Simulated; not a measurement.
# CuNiP2, r2SCAN: a self-consistent calculation at fixed positions

Program: an electronic-structure code (development build), plane waves with its own PAW datasets. The cell is a known structure type with other elements put in, then strained and with its atoms displaced. It was generated, and needn't be a real material.

## Input

Lengths are in Å, energies in eV and positions fractional. Keys for the starting density, mixing and convergence are left out.

```yaml
crystal:
  lattice:
    - [3.520416, 0.007027, 0.009572]
    - [-1.754123, 3.089686, 0.007926]
    - [0.012141, 0.018617, 4.577936]
  atoms:
    - { symbol: Cu, position: [0.013133, 0.058932, 0.032865] }
    - { symbol: Ni, position: [0.98635, 0.984617, 0.499888] }
    - { symbol: P, position: [0.37398, 0.672497, 0.23548] }
    - { symbol: P, position: [0.612099, 0.30721, 0.74962] }
kpoints:
  mp_grid: { grid: [6, 6, 4], shift: [0.0, 0.5, 0.0] }
magnetization:
  spin_polarized: false
scf:
  occupations: { method: fermi_dirac }
  lower_state_search: "off"
hamiltonian:
  pseudopotentials: { kind: paw }
  xc: r2scan
basis:
  ecutwfc: 500
```

## Result

- Free energy: -13994.7046 eV per cell, -3498.6761 eV per atom (its zero depends on the PAW datasets)
- Energy extrapolated to zero smearing: -13994.6809 eV per cell
- Valence electrons: 47
- k-points at the start of the run: 72
- Spin: not polarised

Electrons near each atom are the smooth valence density's integral over a sphere (radii in Å: Cu 1.40, Ni 1.38, P 1.39). The spheres may overlap, only waves up to 11 Å⁻¹ are summed, and the values aren't ionic charges.

| Atom | Electrons |
|---|---|
| Cu 1 | 19.65 |
| Ni 2 | 18.39 |
| P 3 | 5.01 |
| P 4 | 4.76 |

Long-wave Fourier components of the smooth valence density, as its integral over the cell times exp(-iG·r), in electrons:

| h k l | d, Å | Re | Im |
|---|---|---|---|
| 0 0 1 | 4.578 | 0.86 | -3.44 |
| 0 1 0 | 3.093 | 26.0 | -4.11 |
| 1 0 0 | 3.065 | 25.7 | -0.16 |
| 1 -1 0 | 3.054 | 26.7 | 4.05 |
| 0 1 1 | 2.573 | 0.82 | -8.37 |
| 1 0 1 | 2.557 | -1.18 | -5.07 |
| 0 1 -1 | 2.553 | -1.32 | -3.43 |
| 1 -1 1 | 2.542 | 2.95 | 1.28 |
| 1 -1 -1 | 2.540 | -2.84 | 6.67 |
| 1 0 -1 | 2.537 | 2.26 | 0.59 |
| 0 0 2 | 2.289 | 21.6 | -5.19 |
| 0 1 2 | 1.847 | 17.3 | -6.52 |
| 1 0 2 | 1.842 | 19.0 | -4.17 |
| 0 1 -2 | 1.833 | 20.2 | 1.33 |

This state isn't known to be the ground state.
